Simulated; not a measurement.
# Ga4Cl4Te4, a composed functional: a self-consistent calculation at fixed positions

Program: an electronic-structure code (development build), plane waves with its own PAW datasets. The cell matches entry 7221395 of the Crystallography Open Database, at 1.039 times its volume per atom.

## Input

Lengths are in Å, energies in eV and positions fractional. Keys for the starting density, mixing and convergence are left out.

```yaml
crystal:
  lattice:
    - [5.92766093, 0.0, 0.0]
    - [0.0, 14.65303195, 0.0]
    - [0.0, 0.0, 4.13477647]
  atoms:
    - { symbol: Ga, position: [0.0208, 0.3135, 0.0] }
    - { symbol: Ga, position: [0.9792, 0.6865, 0.0] }
    - { symbol: Ga, position: [0.5208, 0.1865, 0.5] }
    - { symbol: Ga, position: [0.4792, 0.8135, 0.5] }
    - { symbol: Cl, position: [0.2636, 0.428, 0.0] }
    - { symbol: Cl, position: [0.7364, 0.572, 0.0] }
    - { symbol: Cl, position: [0.7636, 0.072, 0.5] }
    - { symbol: Cl, position: [0.2364, 0.928, 0.5] }
    - { symbol: Te, position: [0.245, 0.1563, 0.0] }
    - { symbol: Te, position: [0.755, 0.8437, 0.0] }
    - { symbol: Te, position: [0.745, 0.3437, 0.5] }
    - { symbol: Te, position: [0.255, 0.6563, 0.5] }
kpoints:
  mp_grid: { grid: [3, 2, 4], shift: [0.0, 0.0, 0.0] }
magnetization:
  spin_polarized: false
scf:
  occupations: { method: fermi_dirac, width: 0.1081 }
  lower_state_search: "off"
hamiltonian:
  pseudopotentials: { kind: paw }
  xc: { exchange: slater, correlation: lyp }
basis:
  ecutwfc: 420
```

## Result

- Free energy: -45861.6240 eV per cell, -3821.8020 eV per atom (its zero depends on the PAW datasets)
- Energy extrapolated to zero smearing: -45861.6239 eV per cell
- Valence electrons: 144
- k-points at the start of the run: 12
- Spin: not polarised

Electrons near each atom are the smooth valence density's integral over a sphere (radii in Å: Ga 1.40, Cl 1.28, Te 1.40). The spheres may overlap, only waves up to 11 Å⁻¹ are summed, and the values aren't ionic charges.

| Atom | Electrons |
|---|---|
| Ga 1 | 12.11 |
| Ga 2 | 12.11 |
| Ga 3 | 12.11 |
| Ga 4 | 12.11 |
| Cl 5 | 6.14 |
| Cl 6 | 6.14 |
| Cl 7 | 6.14 |
| Cl 8 | 6.14 |
| Te 9 | 14.10 |
| Te 10 | 14.10 |
| Te 11 | 14.10 |
| Te 12 | 14.10 |

Long-wave Fourier components of the smooth valence density, as its integral over the cell times exp(-iG·r), in electrons:

| h k l | d, Å | Re | Im |
|---|---|---|---|
| 0 2 0 | 7.327 | -39.8 | 0.00 |
| 1 1 0 | 5.495 | -14.7 | 0.00 |
| 1 -1 0 | 5.495 | -14.7 | 0.00 |
| 1 2 0 | 4.608 | -25.2 | 0.00 |
| 1 -2 0 | 4.608 | 25.2 | 0.00 |
| 0 1 1 | 3.979 | -7.31 | 0.00 |
| 0 1 -1 | 3.979 | -7.31 | 0.00 |
| 1 3 0 | 3.769 | 35.9 | 0.00 |
| 1 -3 0 | 3.769 | 35.9 | 0.00 |
| 0 4 0 | 3.663 | -35.7 | 0.00 |
| 1 0 1 | 3.391 | 38.0 | 0.00 |
| 1 0 -1 | 3.391 | 38.0 | 0.00 |
| 1 1 1 | 3.304 | -45.2 | 0.00 |
| 1 1 -1 | 3.304 | -45.2 | 0.00 |

This state isn't known to be the ground state.
